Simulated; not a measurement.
# Se2Ag2Cu2, r2SCAN0: a self-consistent calculation at fixed positions

Program: an electronic-structure code (development build), plane waves with its own PAW datasets. The cell is a known structure type with other elements put in, at an estimated volume. It was generated, and needn't be a real material.

## Input

Lengths are in Å, energies in eV and positions fractional. Keys for the starting density, mixing and convergence are left out.

```yaml
crystal:
  lattice:
    - [2.106706, 3.455827, 0.0]
    - [2.106706, -3.455827, 0.0]
    - [0.0, 0.0, -8.29191]
  atoms:
    - { symbol: Se, position: [0.8, 0.2, 0.75] }
    - { symbol: Se, position: [0.2, 0.8, 0.25] }
    - { symbol: Ag, position: [0.0, 0.0, 0.0] }
    - { symbol: Ag, position: [0.0, 0.0, 0.5] }
    - { symbol: Cu, position: [0.46, 0.54, 0.75], spin: 1.0 }
    - { symbol: Cu, position: [0.54, 0.46, 0.25], spin: 1.0 }
kpoints:
  mp_grid: { grid: [3, 3, 1], shift: [0, 0, 0] }
magnetization:
  spin_polarized: true
scf:
  occupations: { method: fermi_dirac, width: 0.1465 }
hamiltonian:
  pseudopotentials: { kind: paw }
  xc: r2scan0
basis:
  ecutwfc: 500
```

## Result

The hybrid ran on the mesh above. Its free energy and density were then corrected to a 5×5×2 mesh, by adding the change that an r2SCAN run showed between the two meshes.

- Free energy: -39420.9474 eV per cell, -6570.1579 eV per atom (its zero depends on the PAW datasets)
- Valence electrons: 108
- k-points at the start of the run: 4
- Spin: collinear, with every site's spin moment under 0.01 μB

Electrons near each atom are the smooth valence density's integral over a sphere (radii in Å: Se 1.40, Ag 1.40, Cu 1.40). The spheres may overlap, only waves up to 11 Å⁻¹ are summed, and the values aren't ionic charges.

| Atom | Electrons |
|---|---|
| Se 1 | 15.30 |
| Se 2 | 15.30 |
| Ag 3 | 18.12 |
| Ag 4 | 18.12 |
| Cu 5 | 18.64 |
| Cu 6 | 18.64 |

Long-wave Fourier components of the smooth valence density, as the integral over the cell of the density times exp(-iG·r), in electrons:

| h k l | d, Å | Re | Im |
|---|---|---|---|
| 0 0 2 | 4.146 | -28.3 | 0.00 |
| 0 1 0 | 3.598 | 5.41 | 0.00 |
| 1 0 0 | 3.598 | 5.41 | 0.00 |
| 1 -1 0 | 3.456 | 35.7 | 0.00 |
| 0 1 1 | 3.300 | 14.4 | 0.00 |
| 0 1 -1 | 3.300 | -14.4 | 0.00 |
| 1 0 1 | 3.300 | -14.4 | 0.00 |
| 1 0 -1 | 3.300 | 14.4 | 0.00 |
| 1 -1 1 | 3.190 | -27.8 | 0.00 |
| 1 -1 -1 | 3.190 | 27.8 | 0.00 |
| 0 1 2 | 2.717 | 44.3 | 0.00 |
| 0 1 -2 | 2.717 | 44.3 | 0.00 |
| 1 0 2 | 2.717 | 44.3 | 0.00 |
| 1 0 -2 | 2.717 | 44.3 | 0.00 |

This state isn't known to be the ground state.
